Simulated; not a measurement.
# Ge2YbPd2, r2SCAN: a self-consistent calculation at fixed positions

Program: an electronic-structure code (development build), plane waves with its own PAW datasets. The cell is a known structure type with other elements put in, at an estimated volume. It was generated, and needn't be a real material.

## Input

Lengths are in Å, energies in eV and positions fractional. Keys for the starting density, mixing and convergence are left out.

```yaml
crystal:
  lattice:
    - [0.0, 4.10465256, 0.0]
    - [4.10465256, 0.0, 0.0]
    - [2.05232628, 2.05232628, -5.08534301]
  atoms:
    - { symbol: Ge, position: [0.375, 0.375, 0.25] }
    - { symbol: Ge, position: [0.625, 0.625, 0.75] }
    - { symbol: Yb, position: [0.0, 0.0, 0.0] }
    - { symbol: Pd, position: [0.75, 0.25, 0.5] }
    - { symbol: Pd, position: [0.25, 0.75, 0.5] }
kpoints:
  mp_grid: { grid: [5, 5, 4], shift: [0.0, 0.0, 0.5] }
magnetization:
  spin_polarized: false
scf:
  occupations: { method: fermi_dirac }
  lower_state_search: standard
hamiltonian:
  pseudopotentials: { kind: paw }
  xc: r2scan
basis:
  ecutwfc: 500
```

## Result

- Free energy: -36386.7558 eV per cell, -7277.3512 eV per atom (its zero depends on the PAW datasets)
- Energy extrapolated to zero smearing: -36386.6773 eV per cell
- Valence electrons: 88
- k-points at the start of the run: 30
- Spin: not polarised

Electrons near each atom are the smooth valence density's integral over a sphere (radii in Å: Ge 1.40, Yb 1.40, Pd 1.40). The spheres may overlap, only waves up to 11 Å⁻¹ are summed, and the values aren't ionic charges.

| Atom | Electrons |
|---|---|
| Ge 1 | 13.42 |
| Ge 2 | 13.42 |
| Yb 3 | 22.04 |
| Pd 4 | 17.70 |
| Pd 5 | 17.70 |

Long-wave Fourier components of the smooth valence density, as its integral over the cell times exp(-iG·r), in electrons:

| h k l | d, Å | Re | Im |
|---|---|---|---|
| 0 0 1 | 5.085 | -10.1 | 0.00 |
| 0 1 0 | 3.806 | 3.10 | 0.00 |
| 0 1 1 | 3.806 | 3.10 | 0.00 |
| 1 0 0 | 3.806 | 3.10 | 0.00 |
| 1 0 1 | 3.806 | 3.10 | 0.00 |
| 1 1 1 | 2.902 | 12.3 | 0.00 |
| 1 -1 0 | 2.902 | 12.3 | 0.00 |
| 0 1 2 | 2.614 | 27.6 | 0.00 |
| 0 1 -1 | 2.614 | 27.6 | 0.00 |
| 1 0 2 | 2.614 | 27.6 | 0.00 |
| 1 0 -1 | 2.614 | 27.6 | 0.00 |
| 0 0 2 | 2.543 | 17.2 | 0.00 |
| 1 1 0 | 2.521 | 34.5 | 0.00 |
| 1 1 2 | 2.521 | 34.5 | 0.00 |

This state isn't known to be the ground state.
